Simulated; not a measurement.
# Ce2O6B2, r2SCAN: a self-consistent calculation at fixed positions

Program: an electronic-structure code (development build), plane waves with its own PAW datasets. The cell is a crystal's, with a point defect. It was generated, and needn't be a real material.

## Input

Lengths are in Å, energies in eV and positions fractional. Keys for the starting density, mixing and convergence are left out.

```yaml
crystal:
  lattice:
    - [6.385966, -0.083847, -0.025607]
    - [-0.067311, 5.074442, -0.063293]
    - [-1.276713, -0.032728, 3.942996]
  atoms:
    - { symbol: Ce, position: [0.775383, 0.248288, 0.621654] }
    - { symbol: Ce, position: [0.225282, 0.756403, 0.380483] }
    - { symbol: O, position: [0.37063, 0.250577, 0.296854] }
    - { symbol: O, position: [0.626461, 0.753009, 0.683415] }
    - { symbol: B, position: [0.219767, 0.248654, 0.994501] }
    - { symbol: O, position: [0.788166, 0.755214, 0.00923] }
    - { symbol: O, position: [0.175775, 0.021689, 0.856396] }
    - { symbol: O, position: [0.815485, 0.514606, 0.161425] }
    - { symbol: O, position: [0.822215, 0.981501, 0.157089] }
    - { symbol: B, position: [0.182445, 0.490621, 0.855642] }
kpoints:
  mp_grid: { grid: [3, 4, 5], shift: [0.0, 0.5, 0.5] }
magnetization:
  spin_polarized: false
scf:
  occupations: { method: gaussian, width: 0.2606 }
  lower_state_search: standard
hamiltonian:
  pseudopotentials: { kind: paw }
  xc: r2scan
basis:
  ecutwfc: 500
```

## Result

- Free energy: -16896.2297 eV per cell, -1689.6230 eV per atom (its zero depends on the PAW datasets)
- Energy extrapolated to zero smearing: -16896.0834 eV per cell
- Valence electrons: 66
- k-points at the start of the run: 30
- Spin: not polarised

Electrons near each atom are the smooth valence density's integral over a sphere (radii in Å: Ce 1.40, O 0.95, B 1.15). The spheres may overlap, only waves up to 11 Å⁻¹ are summed, and the values aren't ionic charges.

| Atom | Electrons |
|---|---|
| Ce 1 | 9.23 |
| Ce 2 | 9.31 |
| O 3 | 5.90 |
| O 4 | 5.75 |
| B 5 | 5.97 |
| O 6 | 6.36 |
| O 7 | 5.99 |
| O 8 | 5.84 |
| O 9 | 6.05 |
| B 10 | 3.32 |

Long-wave Fourier components of the smooth valence density, as the integral over the cell of the density times exp(-iG·r), in electrons:

| h k l | d, Å | Re | Im |
|---|---|---|---|
| 1 0 0 | 6.065 | 5.12 | 5.29 |
| 0 1 0 | 5.072 | 3.51 | 3.13 |
| 1 -1 0 | 3.955 | 3.94 | -3.55 |
| 0 0 1 | 3.937 | 3.33 | -3.06 |
| 1 0 -1 | 3.906 | 9.20 | 4.14 |
| 1 1 0 | 3.829 | -0.94 | -1.83 |
| 0 1 -1 | 3.148 | 2.14 | -0.12 |
| 1 1 -1 | 3.100 | -19.1 | -1.89 |
| 1 -1 -1 | 3.089 | 17.6 | -2.72 |
| 0 1 1 | 3.073 | 1.36 | 4.56 |
| 2 0 0 | 3.033 | -23.4 | 3.45 |
| 1 0 1 | 2.913 | 5.39 | 2.41 |
| 2 0 -1 | 2.875 | -19.2 | 0.32 |
| 2 -1 0 | 2.641 | -8.85 | 0.01 |

This state isn't known to be the ground state. Spin polarisation was switched off, and a magnetic state may lie much lower.
